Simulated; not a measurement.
# ZrCs2Cl6, HSE06: a self-consistent calculation at fixed positions

Program: an electronic-structure code (development build), plane waves with its own PAW datasets. The cell matches entry 1010196 of the Crystallography Open Database, at 1.013 times its volume per atom.

## Input

Lengths are in Å, energies in eV and positions fractional. Keys for the starting density, mixing and convergence are left out.

```yaml
crystal:
  lattice:
    - [0.0, 5.226187, 5.226187]
    - [5.226187, 0.0, 5.226187]
    - [5.226187, 5.226187, 0.0]
  atoms:
    - { symbol: Zr, position: [0.0, 0.0, 0.0] }
    - { symbol: Cs, position: [0.25, 0.25, 0.25] }
    - { symbol: Cs, position: [0.75, 0.75, 0.75] }
    - { symbol: Cl, position: [0.765, 0.235, 0.235] }
    - { symbol: Cl, position: [0.235, 0.765, 0.235] }
    - { symbol: Cl, position: [0.235, 0.765, 0.765] }
    - { symbol: Cl, position: [0.765, 0.235, 0.765] }
    - { symbol: Cl, position: [0.235, 0.235, 0.765] }
    - { symbol: Cl, position: [0.765, 0.765, 0.235] }
kpoints:
  mp_grid: { grid: [2, 2, 2], shift: [0, 0, 0] }
magnetization:
  spin_polarized: false
scf:
  occupations: { method: methfessel_paxton, width: 0.2544 }
hamiltonian:
  pseudopotentials: { kind: paw }
  xc: hse06
basis:
  ecutwfc: 420
```

## Result

The hybrid ran on the mesh above. Its free energy and density were then corrected to a 3×3×3 mesh, by adding the change that a PBE run showed between the two meshes.

- Free energy: -22037.3632 eV per cell, -2448.5959 eV per atom (its zero depends on the PAW datasets)
- Valence electrons: 72
- k-points at the start of the run: 3
- Spin: not polarised

Electrons near each atom are the smooth valence density's integral over a sphere (radii in Å: Zr 1.40, Cs 1.40, Cl 1.28). The spheres may overlap, only waves up to 11 Å⁻¹ are summed, and the values aren't ionic charges.

| Atom | Electrons |
|---|---|
| Zr 1 | 9.95 |
| Cs 2 | 6.69 |
| Cs 3 | 6.69 |
| Cl 4 | 6.27 |
| Cl 5 | 6.27 |
| Cl 6 | 6.27 |
| Cl 7 | 6.27 |
| Cl 8 | 6.27 |
| Cl 9 | 6.27 |

Long-wave Fourier components of the smooth valence density, as its integral over the cell times exp(-iG·r), in electrons:

| h k l | d, Å | Re | Im |
|---|---|---|---|
| 0 0 1 | 6.035 | 12.9 | 0.00 |
| 0 1 0 | 6.035 | 12.9 | 0.00 |
| 1 0 0 | 6.035 | 12.9 | 0.00 |
| 1 1 1 | 6.035 | 12.9 | 0.00 |
| 0 1 1 | 5.226 | 8.49 | 0.00 |
| 1 0 1 | 5.226 | 8.49 | 0.00 |
| 1 1 0 | 5.226 | 8.49 | 0.00 |
| 0 1 -1 | 3.696 | 6.81 | 0.00 |
| 1 0 -1 | 3.696 | 6.81 | 0.00 |
| 1 1 2 | 3.696 | 6.81 | 0.00 |
| 1 2 1 | 3.696 | 6.81 | 0.00 |
| 1 -1 0 | 3.696 | 6.81 | 0.00 |
| 2 1 1 | 3.696 | 6.81 | 0.00 |
| 0 1 2 | 3.151 | 5.33 | 0.00 |

This state isn't known to be the ground state.
